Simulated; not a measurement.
# BiAgCs2Te6, r2SCAN: a self-consistent calculation at fixed positions

Program: an electronic-structure code (development build), plane waves with its own PAW datasets. The cell is a known structure type with other elements put in, at an estimated volume. It was generated, and needn't be a real material.

## Input

Lengths are in Å, energies in eV and positions fractional. Keys for the starting density, mixing and convergence are left out.

```yaml
crystal:
  lattice:
    - [0.0, 5.76374, 5.76374]
    - [5.76374, 0.0, 5.76374]
    - [5.76374, 5.76374, 0.0]
  atoms:
    - { symbol: Bi, position: [0.0, 0.0, 0.0] }
    - { symbol: Ag, position: [0.5, 0.5, 0.5] }
    - { symbol: Cs, position: [0.25, 0.25, 0.25] }
    - { symbol: Cs, position: [0.75, 0.75, 0.75] }
    - { symbol: Te, position: [0.25055, 0.74945, 0.25055] }
    - { symbol: Te, position: [0.25055, 0.74945, 0.74945] }
    - { symbol: Te, position: [0.74945, 0.25055, 0.74945] }
    - { symbol: Te, position: [0.74945, 0.25055, 0.25055] }
    - { symbol: Te, position: [0.25055, 0.25055, 0.74945] }
    - { symbol: Te, position: [0.74945, 0.74945, 0.25055] }
kpoints:
  mp_grid: { grid: [3, 3, 3], shift: [0.0, 0.0, 0.0] }
magnetization:
  spin_polarized: false
scf:
  occupations: { method: fermi_dirac }
  lower_state_search: "off"
hamiltonian:
  pseudopotentials: { kind: paw }
  xc: r2scan
basis:
  ecutwfc: 500
```

## Result

- Free energy: -73357.7922 eV per cell, -7335.7792 eV per atom (its zero depends on the PAW datasets)
- Energy extrapolated to zero smearing: -73357.6622 eV per cell
- Valence electrons: 148
- k-points at the start of the run: 4
- Spin: not polarised

Electrons near each atom are the smooth valence density's integral over a sphere (radii in Å: Bi 1.40, Ag 1.40, Cs 1.40, Te 1.40). The spheres may overlap, only waves up to 11 Å⁻¹ are summed, and the values aren't ionic charges.

| Atom | Electrons |
|---|---|
| Bi 1 | 12.87 |
| Ag 2 | 18.01 |
| Cs 3 | 6.68 |
| Cs 4 | 6.68 |
| Te 5 | 14.03 |
| Te 6 | 14.03 |
| Te 7 | 14.03 |
| Te 8 | 14.03 |
| Te 9 | 14.03 |
| Te 10 | 14.03 |

Long-wave Fourier components of the smooth valence density, as its integral over the cell times exp(-iG·r), in electrons:

| h k l | d, Å | Re | Im |
|---|---|---|---|
| 0 0 1 | 6.655 | -4.79 | 0.00 |
| 0 1 0 | 6.655 | -4.79 | 0.00 |
| 1 0 0 | 6.655 | -4.79 | 0.00 |
| 1 1 1 | 6.655 | -4.79 | 0.00 |
| 0 1 1 | 5.764 | 43.1 | 0.00 |
| 1 0 1 | 5.764 | 43.1 | 0.00 |
| 1 1 0 | 5.764 | 43.1 | 0.00 |
| 0 1 -1 | 4.076 | 11.1 | 0.00 |
| 1 0 -1 | 4.076 | 11.1 | 0.00 |
| 1 1 2 | 4.076 | 11.1 | 0.00 |
| 1 2 1 | 4.076 | 11.1 | 0.00 |
| 1 -1 0 | 4.076 | 11.1 | 0.00 |
| 2 1 1 | 4.076 | 11.1 | 0.00 |
| 0 1 2 | 3.476 | -4.74 | 0.00 |

This state isn't known to be the ground state.
